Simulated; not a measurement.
# Eu2LiCrCl6, PBE: a self-consistent calculation at fixed positions

Program: an electronic-structure code (development build), plane waves with its own PAW datasets. The cell is a known structure type with other elements put in, at an estimated volume. It was generated, and needn't be a real material.

## Input

Lengths are in Å, energies in eV and positions fractional. Keys for the starting density, mixing and convergence are left out.

```yaml
crystal:
  lattice:
    - [0.0, 4.86549989, 4.86549989]
    - [4.86549989, 0.0, 4.86549989]
    - [4.86549989, 4.86549989, 0.0]
  atoms:
    - { symbol: Eu, position: [0.25, 0.25, 0.25] }
    - { symbol: Eu, position: [0.75, 0.75, 0.75] }
    - { symbol: Li, position: [0.5, 0.5, 0.5] }
    - { symbol: Cr, position: [0.0, 0.0, 0.0] }
    - { symbol: Cl, position: [0.23135, 0.76865, 0.76865] }
    - { symbol: Cl, position: [0.76865, 0.23135, 0.76865] }
    - { symbol: Cl, position: [0.76865, 0.23135, 0.23135] }
    - { symbol: Cl, position: [0.23135, 0.76865, 0.23135] }
    - { symbol: Cl, position: [0.76865, 0.76865, 0.23135] }
    - { symbol: Cl, position: [0.23135, 0.23135, 0.76865] }
kpoints:
  mp_grid: { grid: [3, 3, 3], shift: [0.0, 0.0, 0.0] }
magnetization:
  spin_polarized: true
scf:
  occupations: { method: fermi_dirac }
hamiltonian:
  pseudopotentials: { kind: paw }
  xc: pbe
basis:
  ecutwfc: 420
```

## Result

- Free energy: -27606.3661 eV per cell, -2760.6366 eV per atom (its zero depends on the PAW datasets)
- Energy extrapolated to zero smearing: -27606.2940 eV per cell
- Valence electrons: 93
- k-points at the start of the run: 4
- Spin: collinear
- Total spin moment of the cell: about 12.9 μB

Electrons near each atom are the smooth valence density's integral over a sphere (radii in Å: Eu 1.40, Li 1.40, Cr 1.40, Cl 1.28). The spheres may overlap, only waves up to 11 Å⁻¹ are summed, and the values aren't ionic charges. The spin moments are the program's own, from other spheres that don't overlap.

| Atom | Electrons | Spin moment, μB |
|---|---|---|
| Eu 1 | 14.71 | 7.04 |
| Eu 2 | 14.71 | 7.04 |
| Li 3 | 2.53 | 0.00 |
| Cr 4 | 14.10 | -1.31 |
| Cl 5 | 6.30 | -0.01 |
| Cl 6 | 6.30 | -0.01 |
| Cl 7 | 6.30 | -0.01 |
| Cl 8 | 6.30 | -0.01 |
| Cl 9 | 6.30 | -0.01 |
| Cl 10 | 6.30 | -0.01 |

Long-wave Fourier components of the smooth valence density, as its integral over the cell times exp(-iG·r), in electrons:

| h k l | d, Å | Re | Im |
|---|---|---|---|
| 0 0 1 | 5.618 | 13.9 | 0.00 |
| 0 1 0 | 5.618 | 13.9 | 0.00 |
| 1 0 0 | 5.618 | 13.9 | 0.00 |
| 1 1 1 | 5.618 | 13.9 | 0.00 |
| 0 1 1 | 4.865 | -0.98 | 0.00 |
| 1 0 1 | 4.865 | -0.98 | 0.00 |
| 1 1 0 | 4.865 | -0.98 | 0.00 |
| 1 2 1 | 3.440 | 25.9 | 0.00 |
| 2 1 1 | 3.440 | 25.9 | 0.00 |
| 0 1 -1 | 3.440 | 25.9 | 0.00 |
| 1 0 -1 | 3.440 | 25.9 | 0.00 |
| 1 1 2 | 3.440 | 25.9 | 0.00 |
| 1 -1 0 | 3.440 | 25.9 | 0.00 |
| 0 1 2 | 2.934 | 6.82 | 0.00 |

This state isn't known to be the ground state.
